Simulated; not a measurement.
# O2S6Na6P2, PBE: a self-consistent calculation at fixed positions

Program: an electronic-structure code (development build), plane waves with its own PAW datasets. The cell is a slab in vacuum. It was generated, and needn't be a real material.

## Input

Lengths are in Å, energies in eV and positions fractional. Keys for the starting density, mixing and convergence are left out.

```yaml
crystal:
  lattice:
    - [7.38388, 0.0, 0.0]
    - [-0.001946, 5.862027, 0.0]
    - [0.0, 0.0, 14.553289]
  atoms:
    - { symbol: O, position: [0.09045, 0.38812, 0.271376] }
    - { symbol: O, position: [0.61284, 0.891243, 0.468354] }
    - { symbol: S, position: [0.31326, 0.719942, 0.182408] }
    - { symbol: S, position: [0.598036, 0.219728, 0.063197] }
    - { symbol: Na, position: [0.058002, 0.743913, 0.027445] }
    - { symbol: Na, position: [0.850308, 0.251598, 0.215055] }
    - { symbol: Na, position: [0.554757, 0.751104, 0.326232] }
    - { symbol: Na, position: [0.147773, 0.246738, 0.413963] }
    - { symbol: S, position: [0.881094, 0.769558, 0.213981] }
    - { symbol: S, position: [0.027265, 0.278617, 0.025699] }
    - { symbol: S, position: [0.159146, 0.773158, 0.393452] }
    - { symbol: S, position: [0.560227, 0.280926, 0.352502] }
    - { symbol: P, position: [0.099088, 0.64749, 0.264826] }
    - { symbol: P, position: [0.618415, 0.145165, 0.46907] }
    - { symbol: Na, position: [0.617281, 0.716853, 0.053599] }
    - { symbol: Na, position: [0.292137, 0.202159, 0.186574] }
kpoints:
  mp_grid: { grid: [3, 3, 1], shift: [0.0, 0.0, 0.0] }
magnetization:
  spin_polarized: false
scf:
  occupations: { method: fermi_dirac }
  lower_state_search: "off"
hamiltonian:
  pseudopotentials: { kind: paw }
  xc: pbe
basis:
  ecutwfc: 420
```

## Result

- Free energy: -16985.6438 eV per cell, -1061.6027 eV per atom (its zero depends on the PAW datasets)
- Energy extrapolated to zero smearing: -16985.5605 eV per cell
- Valence electrons: 112
- k-points at the start of the run: 5
- Spin: not polarised

Electrons near each atom are the smooth valence density's integral over a sphere (radii in Å: O 0.95, S 1.32, Na 1.40, P 1.39). The spheres may overlap, only waves up to 11 Å⁻¹ are summed, and the values aren't ionic charges.

| Atom | Electrons |
|---|---|
| O 1 | 5.93 |
| O 2 | 5.83 |
| S 3 | 5.52 |
| S 4 | 5.02 |
| Na 5 | 8.20 |
| Na 6 | 8.40 |
| Na 7 | 8.33 |
| Na 8 | 8.23 |
| S 9 | 5.65 |
| S 10 | 4.99 |
| S 11 | 5.43 |
| S 12 | 5.59 |
| P 13 | 6.98 |
| P 14 | 6.25 |
| Na 15 | 8.17 |
| Na 16 | 8.31 |

Long-wave Fourier components of the smooth valence density, as the integral over the cell of the density times exp(-iG·r), in electrons:

| h k l | d, Å | Re | Im |
|---|---|---|---|
| 0 0 1 | 14.553 | 5.72 | -68.6 |
| 1 0 0 | 7.384 | 2.90 | -2.99 |
| 0 0 2 | 7.277 | -0.20 | 1.09 |
| 1 0 1 | 6.585 | 3.84 | -1.02 |
| 1 0 -1 | 6.585 | 15.2 | 5.50 |
| 0 1 0 | 5.862 | 0.11 | 0.01 |
| 0 1 1 | 5.438 | -9.68 | 9.34 |
| 0 1 -1 | 5.438 | -4.04 | 1.83 |
| 1 0 2 | 5.183 | -1.85 | 4.08 |
| 1 0 -2 | 5.183 | -9.79 | 9.37 |
| 0 0 3 | 4.851 | 7.26 | -12.0 |
| 1 -1 0 | 4.592 | -4.00 | 12.2 |
| 1 1 0 | 4.590 | -13.6 | -2.59 |
| 0 1 2 | 4.565 | 8.50 | 7.85 |

This state isn't known to be the ground state.
